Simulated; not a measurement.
# H4Ni4, PBE: a self-consistent calculation at fixed positions

Program: an electronic-structure code (development build), plane waves with its own PAW datasets. The cell is a slab in vacuum. It was generated, and needn't be a real material.

## Input

Lengths are in Å, energies in eV and positions fractional. Keys for the starting density, mixing and convergence are left out.

```yaml
crystal:
  lattice:
    - [2.964429, 0.0, 0.0]
    - [-0.034103, 3.655839, 0.0]
    - [0.0, 0.0, 15.579351]
  atoms:
    - { symbol: H, position: [0.438541, 0.204483, 0.079848] }
    - { symbol: H, position: [0.522154, 0.694718, 0.296965] }
    - { symbol: Ni, position: [0.01522, 0.196509, 0.147591] }
    - { symbol: Ni, position: [0.976258, 0.745066, 0.203997] }
    - { symbol: H, position: [0.050688, 0.228111, 0.279341] }
    - { symbol: H, position: [0.083664, 0.736201, 0.092854] }
    - { symbol: Ni, position: [0.514615, 0.925151, 0.172489] }
    - { symbol: Ni, position: [0.464318, 0.449936, 0.171549] }
kpoints:
  mp_grid: { grid: [6, 5, 1], shift: [0.0, 0.0, 0.0] }
magnetization:
  spin_polarized: false
scf:
  occupations: { method: fermi_dirac }
  lower_state_search: "off"
hamiltonian:
  pseudopotentials: { kind: paw }
  xc: pbe
basis:
  ecutwfc: 420
```

## Result

- Free energy: -23390.8984 eV per cell, -2923.8623 eV per atom (its zero depends on the PAW datasets)
- Energy extrapolated to zero smearing: -23390.8118 eV per cell
- Valence electrons: 76
- k-points at the start of the run: 16
- Spin: not polarised

Electrons near each atom are the smooth valence density's integral over a sphere (radii in Å: H 0.66, Ni 1.38). The spheres may overlap, only waves up to 11 Å⁻¹ are summed, and the values aren't ionic charges.

| Atom | Electrons |
|---|---|
| H 1 | 0.69 |
| H 2 | 0.53 |
| Ni 3 | 23.23 |
| Ni 4 | 23.71 |
| H 5 | 0.51 |
| H 6 | 0.62 |
| Ni 7 | 25.41 |
| Ni 8 | 23.68 |

Long-wave Fourier components of the smooth valence density, as its integral over the cell times exp(-iG·r), in electrons:

| h k l | d, Å | Re | Im |
|---|---|---|---|
| 0 0 1 | 15.579 | 33.7 | -65.6 |
| 0 0 2 | 7.790 | -39.1 | -55.1 |
| 0 0 3 | 5.193 | -58.8 | 7.62 |
| 0 0 4 | 3.895 | -18.1 | 47.5 |
| 0 1 0 | 3.656 | 3.54 | 2.90 |
| 0 1 1 | 3.559 | 7.29 | -5.88 |
| 0 1 -1 | 3.559 | -2.36 | -0.62 |
| 0 1 2 | 3.309 | -3.95 | -13.0 |
| 0 1 -2 | 3.309 | 3.10 | -5.64 |
| 0 0 5 | 3.116 | 28.1 | 32.5 |
| 0 1 3 | 2.989 | -16.6 | -2.19 |
| 0 1 -3 | 2.989 | 10.3 | 1.60 |
| 1 0 0 | 2.964 | 0.02 | -1.70 |
| 1 0 1 | 2.912 | -1.72 | -1.48 |

This state isn't known to be the ground state.
